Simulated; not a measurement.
# Fe4Si2O8, PBE +U: a self-consistent calculation at fixed positions

Program: an electronic-structure code (development build), plane waves with its own PAW datasets. The cell matches entry 9005824 of the Crystallography Open Database, at 1.039 times its volume per atom.

## Input

Lengths are in Å, energies in eV and positions fractional. Keys for the starting density, mixing and convergence are left out.

```yaml
crystal:
  lattice:
    - [0.0, 4.18532457, 4.18532457]
    - [4.18532457, 0.0, 4.18532457]
    - [4.18532457, 4.18532457, 0.0]
  atoms:
    - { symbol: Fe, position: [0.625, 0.625, 0.625] }
    - { symbol: Fe, position: [0.125, 0.625, 0.625] }
    - { symbol: Fe, position: [0.625, 0.625, 0.125] }
    - { symbol: Fe, position: [0.625, 0.125, 0.625] }
    - { symbol: Si, position: [0.0, 0.0, 0.0] }
    - { symbol: Si, position: [0.25, 0.25, 0.25] }
    - { symbol: O, position: [0.3658, 0.3658, 0.3658] }
    - { symbol: O, position: [0.3474, 0.8842, 0.8842] }
    - { symbol: O, position: [0.3658, 0.3658, 0.9026] }
    - { symbol: O, position: [0.8842, 0.3474, 0.8842] }
    - { symbol: O, position: [0.9026, 0.3658, 0.3658] }
    - { symbol: O, position: [0.8842, 0.8842, 0.8842] }
    - { symbol: O, position: [0.3658, 0.9026, 0.3658] }
    - { symbol: O, position: [0.8842, 0.8842, 0.3474] }
kpoints:
  mp_grid: { grid: [4, 4, 4], shift: [0.0, 0.0, 0.0] }
magnetization:
  spin_polarized: true
scf:
  occupations: { method: fermi_dirac }
hamiltonian:
  pseudopotentials: { kind: paw }
  xc: pbe
  hubbard:
    projectors: all-electron-ortho-atomic
    sites: [{ species: Fe, l: d, u_eff: 6.4 }]
basis:
  ecutwfc: 420
```

## Result

- Free energy: -23731.4655 eV per cell, -1695.1047 eV per atom (its zero depends on the PAW datasets)
- Energy extrapolated to zero smearing: -23731.4655 eV per cell
- Valence electrons: 120
- k-points at the start of the run: 36 (the crystal's symmetry wasn't imposed)
- Spin: collinear
- Total spin moment of the cell: about 0.0 μB

Electrons near each atom are the smooth valence density's integral over a sphere (radii in Å: Fe 1.40, Si 1.40, O 0.95). The spheres may overlap, only waves up to 11 Å⁻¹ are summed, and the values aren't ionic charges. The spin moments are the program's own, from other spheres that don't overlap.

| Atom | Electrons | Spin moment, μB |
|---|---|---|
| Fe 1 | 15.26 | -3.52 |
| Fe 2 | 15.26 | -3.52 |
| Fe 3 | 15.26 | 3.52 |
| Fe 4 | 15.26 | 3.52 |
| Si 5 | 6.35 | 0.00 |
| Si 6 | 6.35 | 0.00 |
| O 7 | 5.82 | 0.02 |
| O 8 | 5.82 | 0.02 |
| O 9 | 5.82 | -0.02 |
| O 10 | 5.82 | -0.02 |
| O 11 | 5.82 | 0.02 |
| O 12 | 5.82 | 0.02 |
| O 13 | 5.82 | -0.02 |
| O 14 | 5.82 | -0.02 |

Long-wave Fourier components of the smooth valence density, as its integral over the cell times exp(-iG·r), in electrons:

| h k l | d, Å | Re | Im |
|---|---|---|---|
| 0 0 1 | 4.833 | -14.4 | 14.4 |
| 0 1 0 | 4.833 | -14.4 | 14.4 |
| 1 0 0 | 4.833 | -14.4 | 14.4 |
| 1 1 1 | 4.833 | -14.4 | -14.4 |
| 0 1 -1 | 2.959 | 2.31 | 0.00 |
| 1 0 -1 | 2.959 | 2.32 | 0.00 |
| 1 1 2 | 2.959 | 2.32 | 0.00 |
| 1 2 1 | 2.959 | 2.32 | 0.00 |
| 1 -1 0 | 2.959 | 2.32 | 0.00 |
| 2 1 1 | 2.959 | 2.31 | 0.00 |
| 0 1 2 | 2.524 | 15.5 | 15.5 |
| 0 2 1 | 2.524 | 15.5 | 15.5 |
| 1 0 2 | 2.524 | 15.5 | 15.5 |
| 1 1 -1 | 2.524 | 15.5 | -15.5 |

This state isn't known to be the ground state.
